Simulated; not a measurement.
# PtSe2, HSE06: a self-consistent calculation at fixed positions

Program: an electronic-structure code (development build), plane waves with its own PAW datasets. The cell is strained, with displaced atoms. It was generated, and needn't be a real material.

## Input

Lengths are in Å, energies in eV and positions fractional. Keys for the starting density, mixing and convergence are left out.

```yaml
crystal:
  lattice:
    - [1.823193, 3.117718, 0.024469]
    - [-1.834096, 3.124013, 0.009312]
    - [0.020604, 0.026514, 4.881965]
  atoms:
    - { symbol: Pt, position: [0.101527, 0.930186, 0.046244] }
    - { symbol: Se, position: [0.20479, 0.411139, 0.251057] }
    - { symbol: Se, position: [0.713266, 0.736985, 0.763536] }
kpoints:
  mp_grid: { grid: [4, 4, 2], shift: [0, 0, 0] }
magnetization:
  spin_polarized: false
scf:
  occupations: { method: fermi_dirac }
hamiltonian:
  pseudopotentials: { kind: paw }
  xc: hse06
basis:
  ecutwfc: 420
```

## Result

The hybrid ran on the mesh above. Its free energy and density were then corrected to a 6×6×4 mesh, by adding the change that a PBE run showed between the two meshes.

- Free energy: -23463.3155 eV per cell, -7821.1052 eV per atom (its zero depends on the PAW datasets)
- Valence electrons: 50
- k-points at the start of the run: 20
- Spin: not polarised

Electrons near each atom are the smooth valence density's integral over a sphere (radii in Å: Pt 1.40, Se 1.40). The spheres may overlap, only waves up to 11 Å⁻¹ are summed, and the values aren't ionic charges.

| Atom | Electrons |
|---|---|
| Pt 1 | 17.97 |
| Se 2 | 16.18 |
| Se 3 | 15.26 |

Long-wave Fourier components of the smooth valence density, as its integral over the cell times exp(-iG·r), in electrons:

| h k l | d, Å | Re | Im |
|---|---|---|---|
| 0 0 1 | 4.882 | 15.0 | -4.24 |
| 0 1 0 | 3.160 | -0.17 | 9.99 |
| 1 0 0 | 3.151 | 9.59 | -6.51 |
| 1 1 0 | 3.121 | -7.79 | 1.79 |
| 1 0 1 | 2.663 | -13.8 | -11.9 |
| 0 1 -1 | 2.655 | 22.2 | -0.29 |
| 0 1 1 | 2.651 | -5.69 | 10.0 |
| 1 1 1 | 2.642 | 17.3 | -6.82 |
| 1 0 -1 | 2.632 | 27.8 | 2.64 |
| 1 1 -1 | 2.616 | -0.93 | 2.54 |
| 0 0 2 | 2.441 | -11.4 | -3.05 |
| 1 0 2 | 1.942 | 0.44 | -5.98 |
| 0 1 -2 | 1.933 | 11.3 | 1.99 |
| 1 1 2 | 1.933 | 17.2 | -8.18 |

This state isn't known to be the ground state.
